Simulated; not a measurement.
# In3Dy3Pt3, PBE: a self-consistent calculation at fixed positions

Program: an electronic-structure code (development build), plane waves with its own PAW datasets. The cell matches entry 1524354 of the Crystallography Open Database, at 0.999 times its volume per atom.

## Input

Lengths are in Å, energies in eV and positions fractional. Keys for the starting density, mixing and convergence are left out.

```yaml
crystal:
  lattice:
    - [7.57643031, 0.0, 0.0]
    - [-3.78821516, 6.56137856, 0.0]
    - [0.0, 0.0, 3.8481869]
  atoms:
    - { symbol: In, position: [0.245, 0.0, 0.0] }
    - { symbol: In, position: [0.755, 0.755, 0.0] }
    - { symbol: In, position: [0.0, 0.245, 0.0] }
    - { symbol: Dy, position: [0.585, 0.0, 0.5], spin: 5.0 }
    - { symbol: Dy, position: [0.415, 0.415, 0.5], spin: -5.0 }
    - { symbol: Dy, position: [0.0, 0.585, 0.5], spin: 5.0 }
    - { symbol: Pt, position: [0.3333, 0.6667, 0.0] }
    - { symbol: Pt, position: [0.6667, 0.3333, 0.0] }
    - { symbol: Pt, position: [0.0, 0.0, 0.5] }
kpoints:
  mp_grid: { grid: [3, 3, 5], shift: [0.0, 0.0, 0.0] }
magnetization:
  spin_polarized: true
scf:
  occupations: { method: fermi_dirac }
hamiltonian:
  pseudopotentials: { kind: paw }
  xc: pbe
basis:
  ecutwfc: 420
```

## Result

- Free energy: -86187.0510 eV per cell, -9576.3390 eV per atom (its zero depends on the PAW datasets)
- Energy extrapolated to zero smearing: -86186.7641 eV per cell
- Valence electrons: 153
- k-points at the start of the run: 23 (the crystal's symmetry wasn't imposed)
- Spin: collinear
- Total spin moment of the cell: about 4.8 μB

Electrons near each atom are the smooth valence density's integral over a sphere (radii in Å: In 1.40, Dy 1.40, Pt 1.40). The spheres may overlap, only waves up to 11 Å⁻¹ are summed, and the values aren't ionic charges. The spin moments are the program's own, from other spheres that don't overlap.

| Atom | Electrons | Spin moment, μB |
|---|---|---|
| In 1 | 11.67 | 0.00 |
| In 2 | 11.67 | 0.00 |
| In 3 | 11.67 | 0.00 |
| Dy 4 | 17.84 | 4.69 |
| Dy 5 | 17.84 | -4.69 |
| Dy 6 | 17.84 | 4.69 |
| Pt 7 | 17.03 | 0.00 |
| Pt 8 | 17.03 | 0.00 |
| Pt 9 | 17.23 | 0.01 |

Long-wave Fourier components of the smooth valence density, as its integral over the cell times exp(-iG·r), in electrons:

| h k l | d, Å | Re | Im |
|---|---|---|---|
| 1 -1 0 | 6.561 | -0.72 | 0.00 |
| 1 0 0 | 6.561 | -0.70 | 0.00 |
| 0 1 0 | 6.561 | -0.70 | 0.00 |
| 0 0 1 | 3.848 | -3.35 | 0.00 |
| 2 -1 0 | 3.788 | 12.6 | -10.0 |
| 1 -2 0 | 3.788 | 12.6 | 10.0 |
| 1 1 0 | 3.788 | 12.6 | 10.0 |
| 1 -1 1 | 3.319 | -5.40 | 0.00 |
| 1 -1 -1 | 3.319 | -5.40 | 0.00 |
| 1 0 1 | 3.319 | -5.39 | 0.00 |
| 1 0 -1 | 3.319 | -5.39 | 0.00 |
| 0 1 1 | 3.319 | -5.39 | 0.00 |
| 0 1 -1 | 3.319 | -5.39 | 0.00 |
| 2 -2 0 | 3.281 | 18.2 | 0.00 |

This state isn't known to be the ground state. An open f shell has many self-consistent states, and a run often ends in a higher one.
